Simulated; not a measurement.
# Ir3Hf, r2SCAN with spin-orbit coupling: a self-consistent calculation at fixed positions

Program: an electronic-structure code (development build), plane waves with its own PAW datasets. The cell matches entry 1522740 of the Crystallography Open Database, at 1.021 times its volume per atom.

## Input

Lengths are in Å, energies in eV and positions fractional. Keys for the starting density, mixing and convergence are left out.

```yaml
crystal:
  lattice:
    - [3.953581, 0.0, 0.0]
    - [0.0, 3.953581, 0.0]
    - [0.0, 0.0, 3.953581]
  atoms:
    - { symbol: Ir, position: [0.0, 0.5, 0.5], spin: 1, spin_axis: [0.0, 0.0, 1.0] }
    - { symbol: Ir, position: [0.5, 0.0, 0.5], spin: 1, spin_axis: [0.0, 0.0, 1.0] }
    - { symbol: Ir, position: [0.5, 0.5, 0.0], spin: 1, spin_axis: [0.0, 0.0, 1.0] }
    - { symbol: Hf, position: [0.0, 0.0, 0.0] }
kpoints:
  mp_grid: { grid: [5, 5, 5], shift: [0.5, 0.5, 0.5] }
magnetization:
  noncollinear: true
  spin_orbit: true
scf:
  occupations: { method: fermi_dirac, width: 0.0335 }
hamiltonian:
  pseudopotentials: { kind: paw_fr }
  xc: r2scan
basis:
  ecutwfc: 500
```

## Result

- Free energy: -51482.6089 eV per cell, -12870.6522 eV per atom (its zero depends on the PAW datasets)
- Energy extrapolated to zero smearing: -51482.5993 eV per cell
- Valence electrons: 77
- k-points at the start of the run: 18
- Spin: spinor wavefunctions, with every site's spin moment under 0.01 μB

Electrons near each atom are the smooth valence density's integral over a sphere (radii in Å: Ir 1.40, Hf 1.40). The spheres may overlap, only waves up to 11 Å⁻¹ are summed, and the values aren't ionic charges.

| Atom | Electrons |
|---|---|
| Ir 1 | 16.15 |
| Ir 2 | 16.15 |
| Ir 3 | 16.15 |
| Hf 4 | 24.28 |

Long-wave Fourier components of the smooth valence density, as its integral over the cell times exp(-iG·r), in electrons:

| h k l | d, Å | Re | Im |
|---|---|---|---|
| 0 0 1 | 3.954 | 7.90 | 0.00 |
| 0 1 0 | 3.954 | 7.90 | 0.00 |
| 1 0 0 | 3.954 | 7.90 | 0.00 |
| 0 1 1 | 2.796 | 7.31 | 0.00 |
| 0 1 -1 | 2.796 | 7.31 | 0.00 |
| 1 0 1 | 2.796 | 7.31 | 0.00 |
| 1 0 -1 | 2.796 | 7.31 | 0.00 |
| 1 1 0 | 2.796 | 7.31 | 0.00 |
| 1 -1 0 | 2.796 | 7.31 | 0.00 |
| 1 1 1 | 2.283 | 35.1 | 0.00 |
| 1 1 -1 | 2.283 | 35.1 | 0.00 |
| 1 -1 1 | 2.283 | 35.1 | 0.00 |
| 1 -1 -1 | 2.283 | 35.1 | 0.00 |
| 0 0 2 | 1.977 | 28.5 | 0.00 |

This state isn't known to be the ground state.
